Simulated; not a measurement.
# Sb8O6Cr, PBE: a self-consistent calculation at fixed positions

Program: an electronic-structure code (development build), plane waves with its own PAW datasets. The cell is a crystal's, with a point defect. It was generated, and needn't be a real material.

## Input

Lengths are in Å, energies in eV and positions fractional. Keys for the starting density, mixing and convergence are left out.

```yaml
crystal:
  lattice:
    - [-0.004763, 4.040667, 0.00243]
    - [6.881541, -2.028372, -0.014855]
    - [-1.002751, 2.01511, -10.622206]
  atoms:
    - { symbol: Sb, position: [0.628333, 0.799302, 0.554312] }
    - { symbol: Sb, position: [0.382918, 0.208696, 0.449504] }
    - { symbol: Sb, position: [0.638403, 0.360749, 0.102061] }
    - { symbol: Sb, position: [0.351391, 0.64477, 0.898939] }
    - { symbol: Sb, position: [0.144371, 0.095409, 0.794155] }
    - { symbol: Sb, position: [0.852201, 0.906799, 0.209107] }
    - { symbol: Sb, position: [0.111808, 0.565799, 0.318478] }
    - { symbol: Sb, position: [0.874585, 0.447862, 0.681162] }
    - { symbol: O, position: [0.190029, 0.966761, 0.583661] }
    - { symbol: O, position: [0.815032, 0.026443, 0.41149] }
    - { symbol: O, position: [0.435422, 0.080694, 0.196005] }
    - { symbol: O, position: [0.563839, 0.934675, 0.799968] }
    - { symbol: O, position: [0.161827, 0.303537, 0.985166] }
    - { symbol: O, position: [0.845019, 0.693781, 0.012114] }
    - { symbol: Cr, position: [0.65387, 0.040617, 0.981318], spin: 3.0 }
kpoints:
  mp_grid: { grid: [5, 3, 2], shift: [0.0, 0.5, 0.0] }
magnetization:
  spin_polarized: true
scf:
  occupations: { method: gaussian, width: 0.0294 }
hamiltonian:
  pseudopotentials: { kind: paw }
  xc: pbe
total_charge: 1
basis:
  ecutwfc: 420
```

## Result

- Free energy: -58658.6033 eV per cell, -3910.5736 eV per atom (its zero depends on the PAW datasets)
- Energy extrapolated to zero smearing: -58658.6026 eV per cell
- Valence electrons: 169
- k-points at the start of the run: 16
- Spin: collinear
- Total spin moment of the cell: about 4.5 μB

Electrons near each atom are the smooth valence density's integral over a sphere (radii in Å: Sb 1.40, O 0.95, Cr 1.40). The spheres may overlap, only waves up to 11 Å⁻¹ are summed, and the values aren't ionic charges. The spin moments are the program's own, from other spheres that don't overlap.

| Atom | Electrons | Spin moment, μB |
|---|---|---|
| Sb 1 | 12.74 | 0.01 |
| Sb 2 | 12.70 | 0.01 |
| Sb 3 | 12.92 | 0.00 |
| Sb 4 | 12.81 | 0.00 |
| Sb 5 | 12.92 | 0.01 |
| Sb 6 | 12.80 | 0.01 |
| Sb 7 | 12.91 | 0.07 |
| Sb 8 | 12.91 | 0.10 |
| O 9 | 5.57 | 0.05 |
| O 10 | 5.57 | 0.03 |
| O 11 | 5.55 | 0.02 |
| O 12 | 5.60 | 0.02 |
| O 13 | 5.52 | 0.03 |
| O 14 | 5.50 | 0.06 |
| Cr 15 | 13.31 | 2.96 |

Long-wave Fourier components of the smooth valence density, as its integral over the cell times exp(-iG·r), in electrons:

| h k l | d, Å | Re | Im |
|---|---|---|---|
| 0 0 1 | 10.625 | 10.3 | 1.73 |
| 0 1 0 | 6.850 | 17.6 | -2.50 |
| 0 1 -1 | 6.014 | -0.03 | -5.16 |
| 0 1 1 | 5.531 | -3.90 | -2.10 |
| 0 0 2 | 5.313 | 8.26 | 2.81 |
| 0 1 -2 | 4.398 | 5.43 | -6.33 |
| 0 1 2 | 4.023 | 1.01 | -0.09 |
| 1 -1 1 | 3.832 | -13.6 | 6.25 |
| 1 0 0 | 3.829 | -5.66 | 9.57 |
| 1 -1 0 | 3.799 | -1.16 | 4.69 |
| 1 0 1 | 3.792 | 2.50 | 6.59 |
| 0 0 3 | 3.542 | -0.96 | 4.51 |
| 1 -1 2 | 3.438 | -19.5 | 3.87 |
| 1 0 -1 | 3.438 | -14.2 | 8.04 |

This state isn't known to be the ground state.
